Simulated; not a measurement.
# O6Ti2Au2, r2SCAN: a self-consistent calculation at fixed positions

Program: an electronic-structure code (development build), plane waves with its own PAW datasets. The cell is a known structure type with other elements put in, at an estimated volume. It was generated, and needn't be a real material.

## Input

Lengths are in Å, energies in eV and positions fractional. Keys for the starting density, mixing and convergence are left out.

```yaml
crystal:
  lattice:
    - [2.603206, 4.508884, 0.0]
    - [-2.603206, 4.508884, 0.0]
    - [-2.603206, 1.502958, 4.389908]
  atoms:
    - { symbol: O, position: [0.665, 0.085, 0.75] }
    - { symbol: O, position: [0.25, 0.915, 0.75] }
    - { symbol: O, position: [0.835, 0.5, 0.75] }
    - { symbol: O, position: [0.75, 0.085, 0.25] }
    - { symbol: O, position: [0.335, 0.915, 0.25] }
    - { symbol: O, position: [0.165, 0.5, 0.25] }
    - { symbol: Ti, position: [0.0, 0.0, 0.0] }
    - { symbol: Ti, position: [0.5, 0.0, 0.5] }
    - { symbol: Au, position: [0.25, 0.5, 0.75] }
    - { symbol: Au, position: [0.75, 0.5, 0.25] }
kpoints:
  mp_grid: { grid: [4, 5, 4], shift: [0.5, 0.5, 0.0] }
magnetization:
  spin_polarized: false
scf:
  occupations: { method: gaussian, width: 0.0496 }
  lower_state_search: "off"
hamiltonian:
  pseudopotentials: { kind: paw }
  xc: r2scan
basis:
  ecutwfc: 500
```

## Result

- Free energy: -34747.3700 eV per cell, -3474.7370 eV per atom (its zero depends on the PAW datasets)
- Energy extrapolated to zero smearing: -34747.3652 eV per cell
- Valence electrons: 98
- k-points at the start of the run: 40
- Spin: not polarised

Electrons near each atom are the smooth valence density's integral over a sphere (radii in Å: O 0.95, Ti 1.40, Au 1.40). The spheres may overlap, only waves up to 11 Å⁻¹ are summed, and the values aren't ionic charges.

| Atom | Electrons |
|---|---|
| O 1 | 5.77 |
| O 2 | 5.77 |
| O 3 | 5.77 |
| O 4 | 5.77 |
| O 5 | 5.77 |
| O 6 | 5.77 |
| Ti 7 | 12.38 |
| Ti 8 | 12.38 |
| Au 9 | 17.78 |
| Au 10 | 17.78 |

Long-wave Fourier components of the smooth valence density, as its integral over the cell times exp(-iG·r), in electrons:

| h k l | d, Å | Re | Im |
|---|---|---|---|
| 1 1 1 | 3.720 | -3.56 | 0.00 |
| 0 1 0 | 3.720 | -3.56 | 0.00 |
| 1 0 -1 | 3.720 | -3.56 | 0.00 |
| 0 1 2 | 2.659 | 27.8 | 0.00 |
| 1 0 1 | 2.659 | 27.8 | 0.00 |
| 1 1 -1 | 2.659 | 27.8 | 0.00 |
| 1 2 1 | 2.603 | 23.2 | 0.00 |
| 1 -1 -1 | 2.603 | 23.2 | 0.00 |
| 2 1 0 | 2.603 | 23.2 | 0.00 |
| 1 2 2 | 2.239 | -13.2 | 0.00 |
| 1 -1 0 | 2.239 | -13.2 | 0.00 |
| 1 -1 -2 | 2.239 | 13.2 | 0.00 |
| 2 1 1 | 2.239 | 13.2 | 0.00 |
| 1 2 0 | 2.239 | 13.2 | 0.00 |

This state isn't known to be the ground state.
